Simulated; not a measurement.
# BaF6Cr, PBEsol with spin-orbit coupling: a self-consistent calculation at fixed positions

Program: an electronic-structure code (development build), plane waves with its own PAW datasets. The cell is strained, with displaced atoms. It was generated, and needn't be a real material.

## Input

Lengths are in Å, energies in eV and positions fractional. Keys for the starting density, mixing and convergence are left out.

```yaml
crystal:
  lattice:
    - [3.770182, 2.115412, 2.346396]
    - [-3.844092, 2.169888, 2.411788]
    - [0.010223, -4.438665, 2.515466]
  atoms:
    - { symbol: Ba, position: [0.525345, 0.495248, 0.501329] }
    - { symbol: F, position: [0.250345, 0.915363, 0.288761] }
    - { symbol: F, position: [0.253969, 0.247918, 0.868194] }
    - { symbol: F, position: [0.875021, 0.266839, 0.238334] }
    - { symbol: F, position: [0.75908, 0.151815, 0.785998] }
    - { symbol: F, position: [0.084762, 0.767127, 0.780164] }
    - { symbol: F, position: [0.836971, 0.762928, 0.145695] }
    - { symbol: Cr, position: [0.025247, 0.982633, 0.018113], spin: 3, spin_axis: [0.46979, -0.7997, -0.37386] }
kpoints:
  mp_grid: { grid: [4, 4, 4], shift: [0.0, 0.5, 0.5] }
magnetization:
  noncollinear: true
  spin_orbit: true
scf:
  occupations: { method: fermi_dirac }
hamiltonian:
  pseudopotentials: { kind: paw_fr }
  xc: pbesol
basis:
  ecutwfc: 420
```

## Result

- Free energy: -14024.0085 eV per cell, -1753.0011 eV per atom (its zero depends on the PAW datasets)
- Energy extrapolated to zero smearing: -14023.9468 eV per cell
- Valence electrons: 66
- k-points at the start of the run: 64
- Spin: spinor wavefunctions
- Total spin moment of the cell: about (1.4, 0.7, -1.2) μB

Electrons near each atom are the smooth valence density's integral over a sphere (radii in Å: Ba 1.40, F 0.96, Cr 1.40). The spheres may overlap, only waves up to 11 Å⁻¹ are summed, and the values aren't ionic charges. The spin moments are the program's own, under a smooth weight round each atom that overlaps its neighbours', so an atom can show some of a neighbour's spin and they needn't add up to the total.

| Atom | Electrons | Spin moment (x, y, z), μB |
|---|---|---|
| Ba 1 | 7.26 | 0.00, 0.00, 0.00 |
| F 2 | 6.74 | 0.14, 0.07, -0.12 |
| F 3 | 6.69 | 0.08, 0.04, -0.07 |
| F 4 | 6.68 | 0.05, 0.02, -0.04 |
| F 5 | 6.66 | 0.05, 0.02, -0.04 |
| F 6 | 6.83 | 0.21, 0.11, -0.18 |
| F 7 | 6.87 | 0.23, 0.12, -0.20 |
| Cr 8 | 16.61 | 1.20, 0.61, -1.02 |

Long-wave Fourier components of the smooth valence density, as its integral over the cell times exp(-iG·r), in electrons:

| h k l | d, Å | Re | Im |
|---|---|---|---|
| 0 0 1 | 4.982 | 15.0 | -1.66 |
| 0 1 0 | 4.885 | 15.1 | -1.27 |
| 1 0 0 | 4.779 | 18.8 | -0.42 |
| 0 1 -1 | 3.824 | 9.74 | 1.52 |
| 1 -1 0 | 3.806 | 11.1 | -9.63 |
| 1 0 -1 | 3.775 | 14.2 | 1.82 |
| 0 1 1 | 3.227 | 18.2 | -2.09 |
| 1 0 1 | 3.195 | 19.6 | -3.07 |
| 1 1 0 | 3.126 | 17.3 | 0.66 |
| 1 -1 -1 | 3.026 | 12.7 | -2.06 |
| 1 -1 1 | 3.023 | 9.36 | -2.43 |
| 1 1 -1 | 2.950 | 13.9 | 4.27 |
| 0 0 2 | 2.491 | -9.49 | 3.80 |
| 0 2 0 | 2.442 | -8.18 | 4.20 |

This state isn't known to be the ground state.
